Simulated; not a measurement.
# In, r2SCAN: a self-consistent calculation at fixed positions

Program: an electronic-structure code (development build), plane waves with its own PAW datasets. The cell is a known structure type with other elements put in, at an estimated volume. It was generated, and needn't be a real material.

## Input

Lengths are in Å, energies in eV and positions fractional. Keys for the starting density, mixing and convergence are left out.

```yaml
crystal:
  lattice:
    - [0.0, 2.316355, 2.316355]
    - [2.316355, 0.0, 2.316355]
    - [2.316355, 2.316355, 0.0]
  atoms:
    - { symbol: In, position: [0.0, 0.0, 0.0] }
kpoints:
  mp_grid: { grid: [7, 7, 7], shift: [0.0, 0.0, 0.0] }
magnetization:
  spin_polarized: false
scf:
  occupations: { method: fermi_dirac, width: 0.0722 }
  lower_state_search: "off"
hamiltonian:
  pseudopotentials: { kind: paw }
  xc: r2scan
basis:
  ecutwfc: 500
```

## Result

- Free energy: -5611.8166 eV per cell, -5611.8166 eV per atom (its zero depends on the PAW datasets)
- Energy extrapolated to zero smearing: -5611.8131 eV per cell
- Valence electrons: 13
- k-points at the start of the run: 20
- Spin: not polarised

Electrons near each atom are the smooth valence density's integral over a sphere (radii in Å: In 1.40). The spheres may overlap, only waves up to 11 Å⁻¹ are summed, and the values aren't ionic charges.

| Atom | Electrons |
|---|---|
| In 1 | 11.40 |

Long-wave Fourier components of the smooth valence density, as its integral over the cell times exp(-iG·r), in electrons:

| h k l | d, Å | Re | Im |
|---|---|---|---|
| 0 1 0 | 2.675 | 6.76 | 0.00 |
| 1 0 0 | 2.675 | 6.76 | 0.00 |
| 1 1 1 | 2.675 | 6.76 | 0.00 |
| 0 0 1 | 2.675 | 6.76 | 0.00 |
| 0 1 1 | 2.316 | 5.74 | 0.00 |
| 1 0 1 | 2.316 | 5.74 | 0.00 |
| 1 1 0 | 2.316 | 5.74 | 0.00 |
| 0 1 -1 | 1.638 | 3.43 | 0.00 |
| 1 0 -1 | 1.638 | 3.43 | 0.00 |
| 1 1 2 | 1.638 | 3.43 | 0.00 |
| 1 2 1 | 1.638 | 3.43 | 0.00 |
| 1 -1 0 | 1.638 | 3.43 | 0.00 |
| 2 1 1 | 1.638 | 3.43 | 0.00 |
| 2 2 1 | 1.397 | 2.41 | 0.00 |

This state isn't known to be the ground state.
